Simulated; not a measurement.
# MgSnNi2, r2SCAN: a self-consistent calculation at fixed positions

Program: an electronic-structure code (development build), plane waves with its own PAW datasets. The cell is a slab in vacuum. It was generated, and needn't be a real material.

## Input

Lengths are in Å, energies in eV and positions fractional. Keys for the starting density, mixing and convergence are left out.

```yaml
crystal:
  lattice:
    - [4.293556, 0.0, 0.0]
    - [2.256587, 3.840087, 0.0]
    - [0.0, 0.0, 11.485577]
  atoms:
    - { symbol: Mg, position: [0.806169, 0.798702, 0.271811] }
    - { symbol: Sn, position: [0.149715, 0.117518, 0.120767] }
    - { symbol: Ni, position: [0.588548, 0.457052, 0.188644] }
    - { symbol: Ni, position: [0.759895, 0.787286, 0.058937] }
kpoints:
  mp_grid: { grid: [5, 5, 1], shift: [0.0, 0.0, 0.0] }
magnetization:
  spin_polarized: false
scf:
  occupations: { method: fermi_dirac }
hamiltonian:
  pseudopotentials: { kind: paw }
  xc: r2scan
basis:
  ecutwfc: 500
```

## Result

- Free energy: -19652.8542 eV per cell, -4913.2135 eV per atom (its zero depends on the PAW datasets)
- Energy extrapolated to zero smearing: -19652.8186 eV per cell
- Valence electrons: 60
- k-points at the start of the run: 13
- Spin: not polarised

Electrons near each atom are the smooth valence density's integral over a sphere (radii in Å: Mg 1.40, Sn 1.40, Ni 1.38). The spheres may overlap, only waves up to 11 Å⁻¹ are summed, and the values aren't ionic charges.

| Atom | Electrons |
|---|---|
| Mg 1 | 8.98 |
| Sn 2 | 12.51 |
| Ni 3 | 17.80 |
| Ni 4 | 17.55 |

Long-wave Fourier components of the smooth valence density, as its integral over the cell times exp(-iG·r), in electrons:

| h k l | d, Å | Re | Im |
|---|---|---|---|
| 0 0 1 | 11.486 | 31.5 | -41.5 |
| 0 0 2 | 5.743 | -7.62 | -32.2 |
| 0 1 0 | 3.840 | -1.55 | 11.3 |
| 0 0 3 | 3.829 | -10.5 | -7.63 |
| 1 1 0 | 3.793 | -7.00 | -4.95 |
| 1 0 0 | 3.702 | -3.57 | 22.2 |
| 0 1 1 | 3.642 | 6.99 | 11.3 |
| 0 1 -1 | 3.642 | -1.77 | 1.45 |
| 1 1 1 | 3.602 | -12.0 | -6.30 |
| 1 1 -1 | 3.602 | -3.57 | -3.60 |
| 1 0 1 | 3.523 | 14.2 | 15.1 |
| 1 0 -1 | 3.523 | -14.7 | 5.30 |
| 0 1 2 | 3.192 | 9.51 | 7.12 |
| 0 1 -2 | 3.192 | 11.1 | 4.31 |

This state isn't known to be the ground state.
